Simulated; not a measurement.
# SnLuAu, r2SCAN: a self-consistent calculation at fixed positions

Program: an electronic-structure code (development build), plane waves with its own PAW datasets. The cell is a known structure type with other elements put in, then strained and with its atoms displaced. It was generated, and needn't be a real material.

## Input

Lengths are in Å, energies in eV and positions fractional. Keys for the starting density, mixing and convergence are left out.

```yaml
crystal:
  lattice:
    - [-0.019405, 3.364183, 3.34613]
    - [3.337994, -0.003911, 3.330636]
    - [3.323023, 3.333717, 0.011061]
  atoms:
    - { symbol: Sn, position: [0.994114, 0.016276, 0.994746] }
    - { symbol: Lu, position: [0.505067, 0.503519, 0.488257] }
    - { symbol: Au, position: [0.256307, 0.266601, 0.222528] }
kpoints:
  mp_grid: { grid: [5, 5, 5], shift: [0.0, 0.5, 0.0] }
magnetization:
  spin_polarized: false
scf:
  occupations: { method: gaussian, width: 0.1076 }
  lower_state_search: "off"
hamiltonian:
  pseudopotentials: { kind: paw }
  xc: r2scan
basis:
  ecutwfc: 500
```

## Result

- Free energy: -33948.4638 eV per cell, -11316.1546 eV per atom (its zero depends on the PAW datasets)
- Energy extrapolated to zero smearing: -33948.4636 eV per cell
- Valence electrons: 58
- k-points at the start of the run: 63
- Spin: not polarised

Electrons near each atom are the smooth valence density's integral over a sphere (radii in Å: Sn 1.40, Lu 1.40, Au 1.40). The spheres may overlap, only waves up to 11 Å⁻¹ are summed, and the values aren't ionic charges.

| Atom | Electrons |
|---|---|
| Sn 1 | 12.29 |
| Lu 2 | 22.82 |
| Au 3 | 18.04 |

Long-wave Fourier components of the smooth valence density, as the integral over the cell of the density times exp(-iG·r), in electrons:

| h k l | d, Å | Re | Im |
|---|---|---|---|
| 1 0 0 | 3.883 | -10.1 | -13.1 |
| 0 1 0 | 3.859 | -11.1 | -14.6 |
| 1 1 1 | 3.853 | -9.96 | 13.4 |
| 0 0 1 | 3.837 | -7.09 | -14.9 |
| 1 0 1 | 3.351 | 14.4 | -0.32 |
| 0 1 1 | 3.340 | 14.3 | -0.55 |
| 1 1 0 | 3.333 | 14.3 | 0.28 |
| 1 -1 0 | 2.378 | 30.1 | 1.33 |
| 2 1 1 | 2.372 | 30.1 | -0.25 |
| 1 0 -1 | 2.361 | 29.6 | -3.41 |
| 1 2 1 | 2.358 | 29.8 | -1.56 |
| 0 1 -1 | 2.354 | 29.4 | -4.69 |
| 1 1 2 | 2.353 | 29.6 | 3.16 |
| 2 0 1 | 2.029 | -8.18 | 7.48 |

This state isn't known to be the ground state.
